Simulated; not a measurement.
# Ni6O8SrSnHGa, PBE: a self-consistent calculation at fixed positions

Program: an electronic-structure code (development build), plane waves with its own PAW datasets. The cell is a stack of two films. It was generated, and needn't be a real material.

## Input

Lengths are in Å, energies in eV and positions fractional. Keys for the starting density, mixing and convergence are left out.

```yaml
crystal:
  lattice:
    - [5.250012, -0.00769, -0.009528]
    - [-0.007167, 4.891049, 0.014]
    - [-0.018679, 0.029449, 10.2758]
  atoms:
    - { symbol: Ni, position: [0.235619, 0.626253, 0.206947] }
    - { symbol: Ni, position: [0.959471, 0.162511, 0.353863] }
    - { symbol: Ni, position: [0.204695, 0.593871, 0.492846] }
    - { symbol: Ni, position: [0.436011, 0.127997, 0.340974] }
    - { symbol: Ni, position: [0.715662, 0.86704, 0.077107] }
    - { symbol: Ni, position: [0.724512, 0.366033, 0.071298] }
    - { symbol: O, position: [0.456663, 0.342372, 0.197772] }
    - { symbol: O, position: [0.926481, 0.849375, 0.222509] }
    - { symbol: O, position: [0.926167, 0.340028, 0.485597] }
    - { symbol: O, position: [0.432803, 0.857786, 0.473047] }
    - { symbol: O, position: [0.942401, 0.833893, 0.493175] }
    - { symbol: O, position: [0.43936, 0.388565, 0.472791] }
    - { symbol: O, position: [0.434194, 0.845847, 0.201564] }
    - { symbol: O, position: [0.992004, 0.358926, 0.196563] }
    - { symbol: Sr, position: [0.593141, 0.089518, 0.781031] }
    - { symbol: Sn, position: [0.033972, 0.561269, 0.659733] }
    - { symbol: H, position: [0.543198, 0.640692, 0.874624] }
    - { symbol: Ga, position: [0.164697, 0.550695, 0.867365] }
kpoints:
  mp_grid: { grid: [4, 4, 2], shift: [0.5, 0.0, 0.5] }
magnetization:
  spin_polarized: false
scf:
  occupations: { method: fermi_dirac }
  lower_state_search: "off"
hamiltonian:
  pseudopotentials: { kind: paw }
  xc: pbe
basis:
  ecutwfc: 420
```

## Result

- Free energy: -52924.2265 eV per cell, -2940.2348 eV per atom (its zero depends on the PAW datasets)
- Energy extrapolated to zero smearing: -52923.9369 eV per cell
- Valence electrons: 194
- k-points at the start of the run: 16
- Spin: not polarised

Electrons near each atom are the smooth valence density's integral over a sphere (radii in Å: Ni 1.38, O 0.95, Sr 1.40, Sn 1.40, H 0.66, Ga 1.40). The spheres may overlap, only waves up to 11 Å⁻¹ are summed, and the values aren't ionic charges.

| Atom | Electrons |
|---|---|
| Ni 1 | 19.75 |
| Ni 2 | 18.57 |
| Ni 3 | 20.31 |
| Ni 4 | 18.36 |
| Ni 5 | 17.67 |
| Ni 6 | 17.67 |
| O 7 | 5.67 |
| O 8 | 5.55 |
| O 9 | 5.76 |
| O 10 | 5.56 |
| O 11 | 5.54 |
| O 12 | 5.71 |
| O 13 | 5.91 |
| O 14 | 5.62 |
| Sr 15 | 7.95 |
| Sn 16 | 13.05 |
| H 17 | 0.57 |
| Ga 18 | 12.05 |

Long-wave Fourier components of the smooth valence density, as its integral over the cell times exp(-iG·r), in electrons:

| h k l | d, Å | Re | Im |
|---|---|---|---|
| 0 0 1 | 10.276 | -14.6 | -57.2 |
| 1 0 0 | 5.250 | 10.7 | -10.6 |
| 0 0 2 | 5.138 | 1.22 | -4.50 |
| 0 1 0 | 4.891 | -21.4 | 0.70 |
| 1 0 -1 | 4.682 | -14.8 | 25.5 |
| 1 0 1 | 4.668 | -14.7 | 43.4 |
| 0 1 1 | 4.426 | -12.7 | -8.88 |
| 0 1 -1 | 4.407 | 9.62 | 21.6 |
| 1 0 -2 | 3.679 | -22.1 | 17.9 |
| 1 0 2 | 3.665 | 24.6 | 15.4 |
| 1 -1 0 | 3.584 | -44.8 | 25.5 |
| 1 1 0 | 3.573 | -1.60 | 39.2 |
| 0 1 2 | 3.553 | 15.1 | 27.1 |
| 0 1 -2 | 3.532 | -36.4 | -13.2 |

This state isn't known to be the ground state.
